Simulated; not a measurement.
# NdSi2, r2SCAN: a self-consistent calculation at fixed positions

Program: an electronic-structure code (development build), plane waves with its own PAW datasets. The cell is a known structure type with other elements put in, at an estimated volume. It was generated, and needn't be a real material.

## Input

Lengths are in Å, energies in eV and positions fractional. Keys for the starting density, mixing and convergence are left out.

```yaml
crystal:
  lattice:
    - [4.180503, 0.0, 0.0]
    - [-2.090251, 3.620424, 0.0]
    - [0.0, 0.0, 4.181479]
  atoms:
    - { symbol: Nd, position: [0.0, 0.0, 0.0] }
    - { symbol: Si, position: [0.3333, 0.6667, 0.5] }
    - { symbol: Si, position: [0.6666, 0.3333, 0.5] }
kpoints:
  mp_grid: { grid: [5, 5, 4], shift: [0.0, 0.0, 0.0] }
magnetization:
  spin_polarized: false
scf:
  occupations: { method: gaussian, width: 0.059 }
  lower_state_search: standard
hamiltonian:
  pseudopotentials: { kind: paw }
  xc: r2scan
basis:
  ecutwfc: 500
```

## Result

- Free energy: -8622.4181 eV per cell, -2874.1394 eV per atom (its zero depends on the PAW datasets)
- Energy extrapolated to zero smearing: -8622.3986 eV per cell
- Valence electrons: 22
- k-points at the start of the run: 51 (the crystal's symmetry wasn't imposed)
- Spin: not polarised

Electrons near each atom are the smooth valence density's integral over a sphere (radii in Å: Nd 1.40, Si 1.40). The spheres may overlap, only waves up to 11 Å⁻¹ are summed, and the values aren't ionic charges.

| Atom | Electrons |
|---|---|
| Nd 1 | 11.52 |
| Si 2 | 3.47 |
| Si 3 | 3.47 |

Long-wave Fourier components of the smooth valence density, as the integral over the cell of the density times exp(-iG·r), in electrons:

| h k l | d, Å | Re | Im |
|---|---|---|---|
| 0 0 1 | 4.181 | 4.94 | 0.00 |
| 0 1 0 | 3.620 | 6.35 | 0.00 |
| 1 0 0 | 3.620 | 6.35 | 0.00 |
| 1 -1 0 | 3.620 | 6.35 | 0.00 |
| 0 1 1 | 2.737 | 6.48 | 0.00 |
| 0 1 -1 | 2.737 | 6.48 | 0.00 |
| 1 0 1 | 2.737 | 6.48 | 0.00 |
| 1 0 -1 | 2.737 | 6.48 | 0.00 |
| 1 -1 1 | 2.737 | 6.48 | 0.00 |
| 1 -1 -1 | 2.737 | 6.48 | 0.00 |
| 0 0 2 | 2.091 | 3.58 | 0.00 |
| 1 1 0 | 2.090 | 3.70 | 0.00 |
| 1 -2 0 | 2.090 | 3.70 | 0.00 |
| 2 -1 0 | 2.090 | 3.72 | 0.00 |

This state isn't known to be the ground state. Spin polarisation was switched off, and a magnetic state may lie much lower.
